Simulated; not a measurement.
# F6KAgRb2, PBE: a self-consistent calculation at fixed positions

Program: an electronic-structure code (development build), plane waves with its own PAW datasets. The cell is a known structure type with other elements put in, then strained and with its atoms displaced. It was generated, and needn't be a real material.

## Input

Lengths are in Å, energies in eV and positions fractional. Keys for the starting density, mixing and convergence are left out.

```yaml
crystal:
  lattice:
    - [0.131671, 4.514134, 4.645558]
    - [4.521665, 0.09873, 4.6785]
    - [4.599827, 4.625237, 0.020568]
  atoms:
    - { symbol: F, position: [0.747135, 0.218874, 0.241866] }
    - { symbol: F, position: [0.212484, 0.788606, 0.257416] }
    - { symbol: F, position: [0.203184, 0.787411, 0.771972] }
    - { symbol: F, position: [0.767163, 0.212527, 0.782266] }
    - { symbol: F, position: [0.233475, 0.219536, 0.749653] }
    - { symbol: F, position: [0.786631, 0.766305, 0.227296] }
    - { symbol: K, position: [0.475546, 0.509847, 0.493954] }
    - { symbol: Ag, position: [0.033518, 0.033994, 0.963572] }
    - { symbol: Rb, position: [0.280231, 0.225461, 0.283377] }
    - { symbol: Rb, position: [0.699387, 0.788211, 0.785225] }
kpoints:
  mp_grid: { grid: [4, 4, 4], shift: [0.5, 0.0, 0.5] }
magnetization:
  spin_polarized: false
scf:
  occupations: { method: fermi_dirac }
  lower_state_search: "off"
hamiltonian:
  pseudopotentials: { kind: paw }
  xc: pbe
basis:
  ecutwfc: 420
```

## Result

- Free energy: -20515.9241 eV per cell, -2051.5924 eV per atom (its zero depends on the PAW datasets)
- Energy extrapolated to zero smearing: -20515.7973 eV per cell
- Valence electrons: 88
- k-points at the start of the run: 32
- Spin: not polarised

Electrons near each atom are the smooth valence density's integral over a sphere (radii in Å: F 0.96, K 1.40, Ag 1.40, Rb 1.40). The spheres may overlap, only waves up to 11 Å⁻¹ are summed, and the values aren't ionic charges.

| Atom | Electrons |
|---|---|
| F 1 | 6.65 |
| F 2 | 6.66 |
| F 3 | 6.67 |
| F 4 | 6.66 |
| F 5 | 6.78 |
| F 6 | 6.61 |
| K 7 | 7.97 |
| Ag 8 | 18.48 |
| Rb 9 | 7.45 |
| Rb 10 | 7.44 |

Long-wave Fourier components of the smooth valence density, as its integral over the cell times exp(-iG·r), in electrons:

| h k l | d, Å | Re | Im |
|---|---|---|---|
| 1 1 1 | 5.357 | 15.0 | -3.73 |
| 0 0 1 | 5.325 | 11.8 | 3.11 |
| 0 1 0 | 5.199 | 19.0 | -2.96 |
| 1 0 0 | 5.150 | 11.6 | -4.24 |
| 1 1 0 | 4.652 | 21.9 | -3.23 |
| 1 0 1 | 4.517 | 23.2 | 5.62 |
| 0 1 1 | 4.491 | 23.5 | 3.76 |
| 1 1 2 | 3.261 | 15.8 | 0.68 |
| 1 2 1 | 3.250 | 16.3 | -9.58 |
| 0 1 -1 | 3.245 | 15.4 | -5.31 |
| 2 1 1 | 3.235 | 15.1 | -1.86 |
| 1 0 -1 | 3.212 | 14.8 | -1.04 |
| 1 -1 0 | 3.113 | 16.1 | -1.77 |
| 2 2 1 | 2.808 | 0.48 | -7.46 |

This state isn't known to be the ground state.
